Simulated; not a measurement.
# Ba2CaOsO6, r2SCANh: a self-consistent calculation at fixed positions

Program: an electronic-structure code (development build), plane waves with its own PAW datasets. The cell is strained, with displaced atoms. It was generated, and needn't be a real material.

## Input

Lengths are in Å, energies in eV and positions fractional. Keys for the starting density, mixing and convergence are left out.

```yaml
crystal:
  lattice:
    - [0.050584, 4.443508, 4.145769]
    - [4.245474, 0.097253, 4.099099]
    - [4.255445, 4.406809, 0.087283]
  atoms:
    - { symbol: Ba, position: [0.225098, 0.281317, 0.237273] }
    - { symbol: Ba, position: [0.716732, 0.7237, 0.765245] }
    - { symbol: Ca, position: [0.524605, 0.500051, 0.464218] }
    - { symbol: Os, position: [0.980428, 0.997588, 0.037688] }
    - { symbol: O, position: [0.793881, 0.229919, 0.231256] }
    - { symbol: O, position: [0.207586, 0.746098, 0.254035] }
    - { symbol: O, position: [0.234468, 0.763846, 0.753657] }
    - { symbol: O, position: [0.771228, 0.230632, 0.786016] }
    - { symbol: O, position: [0.238759, 0.234839, 0.761466] }
    - { symbol: O, position: [0.784828, 0.732169, 0.245717] }
kpoints:
  mp_grid: { grid: [2, 2, 2], shift: [0, 0, 0] }
magnetization:
  spin_polarized: false
scf:
  occupations: { method: fermi_dirac }
hamiltonian:
  pseudopotentials: { kind: paw }
  xc: r2scanh
basis:
  ecutwfc: 500
```

## Result

The hybrid ran on the mesh above. Its free energy and density were then corrected to a 4×4×4 mesh, by adding the change that an r2SCAN run showed between the two meshes.

- Free energy: -28564.0554 eV per cell, -2856.4055 eV per atom (its zero depends on the PAW datasets)
- Valence electrons: 82
- k-points at the start of the run: 8
- Spin: not polarised

Electrons near each atom are the smooth valence density's integral over a sphere (radii in Å: Ba 1.40, Ca 1.40, Os 1.40, O 0.95). The spheres may overlap, only waves up to 11 Å⁻¹ are summed, and the values aren't ionic charges.

| Atom | Electrons |
|---|---|
| Ba 1 | 7.35 |
| Ba 2 | 7.34 |
| Ca 3 | 8.91 |
| Os 4 | 15.50 |
| O 5 | 5.82 |
| O 6 | 5.71 |
| O 7 | 5.62 |
| O 8 | 5.66 |
| O 9 | 5.66 |
| O 10 | 5.79 |

Long-wave Fourier components of the smooth valence density, as the integral over the cell of the density times exp(-iG·r), in electrons:

| h k l | d, Å | Re | Im |
|---|---|---|---|
| 1 1 1 | 4.965 | 9.77 | -1.34 |
| 1 0 0 | 4.887 | 10.1 | 2.26 |
| 0 0 1 | 4.828 | 7.95 | -4.44 |
| 0 1 0 | 4.817 | 3.97 | 0.32 |
| 1 0 1 | 4.375 | 18.6 | -3.65 |
| 0 1 1 | 4.225 | 17.9 | -1.07 |
| 1 1 0 | 4.077 | 18.1 | -0.84 |
| 1 1 2 | 3.060 | 12.4 | 0.38 |
| 2 1 1 | 3.031 | 12.8 | 0.99 |
| 1 -1 0 | 3.018 | 12.4 | 0.82 |
| 1 2 1 | 2.948 | 11.5 | 0.36 |
| 0 1 -1 | 2.937 | 11.5 | -2.30 |
| 1 0 -1 | 2.920 | 10.7 | 5.53 |
| 2 1 2 | 2.648 | -1.74 | -2.30 |

This state isn't known to be the ground state.
